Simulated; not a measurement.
# Se2RuSc, LDA: a self-consistent calculation at fixed positions

Program: an electronic-structure code (development build), plane waves with its own PAW datasets. The cell is a known structure type with other elements put in, then strained and with its atoms displaced. It was generated, and needn't be a real material.

## Input

Lengths are in Å, energies in eV and positions fractional. Keys for the starting density, mixing and convergence are left out.

```yaml
crystal:
  lattice:
    - [1.921705, 3.38854, 0.016524]
    - [-1.915833, 3.38515, 0.015931]
    - [0.000968, 0.030606, 6.475513]
  atoms:
    - { symbol: Se, position: [0.313453, 0.353888, 0.776193] }
    - { symbol: Se, position: [0.652948, 0.672283, 0.255636] }
    - { symbol: Ru, position: [0.347258, 0.339651, 0.41581] }
    - { symbol: Sc, position: [0.996133, 0.014649, 0.999013] }
kpoints:
  mp_grid: { grid: [5, 5, 3], shift: [0.5, 0.5, 0.5] }
magnetization:
  spin_polarized: false
scf:
  occupations: { method: gaussian, width: 0.0282 }
  lower_state_search: "off"
hamiltonian:
  pseudopotentials: { kind: paw }
  xc: lda
basis:
  ecutwfc: 420
```

## Result

- Free energy: -18616.4797 eV per cell, -4654.1199 eV per atom (its zero depends on the PAW datasets)
- Energy extrapolated to zero smearing: -18616.4793 eV per cell
- Valence electrons: 59
- k-points at the start of the run: 38
- Spin: not polarised

Electrons near each atom are the smooth valence density's integral over a sphere (radii in Å: Se 1.40, Ru 1.40, Sc 1.40). The spheres may overlap, only waves up to 11 Å⁻¹ are summed, and the values aren't ionic charges.

| Atom | Electrons |
|---|---|
| Se 1 | 15.27 |
| Se 2 | 15.33 |
| Ru 3 | 15.18 |
| Sc 4 | 9.62 |

Long-wave Fourier components of the smooth valence density, as its integral over the cell times exp(-iG·r), in electrons:

| h k l | d, Å | Re | Im |
|---|---|---|---|
| 0 0 1 | 6.475 | -0.96 | -7.21 |
| 1 1 0 | 3.387 | -8.34 | 9.16 |
| 1 0 0 | 3.341 | -10.4 | -9.69 |
| 0 1 0 | 3.336 | -11.3 | -8.55 |
| 0 0 2 | 3.238 | -10.4 | 13.6 |
| 1 1 1 | 3.013 | -5.72 | -4.70 |
| 1 1 -1 | 2.989 | 23.1 | -7.69 |
| 1 0 1 | 2.975 | 25.2 | 9.78 |
| 0 1 1 | 2.971 | 23.6 | 5.82 |
| 1 0 -1 | 2.963 | -4.22 | 0.07 |
| 0 1 -1 | 2.961 | -4.20 | 3.42 |
| 1 1 2 | 2.352 | 3.96 | -0.60 |
| 1 0 2 | 2.331 | 18.8 | -7.34 |
| 1 1 -2 | 2.329 | 19.7 | 7.63 |

This state isn't known to be the ground state.
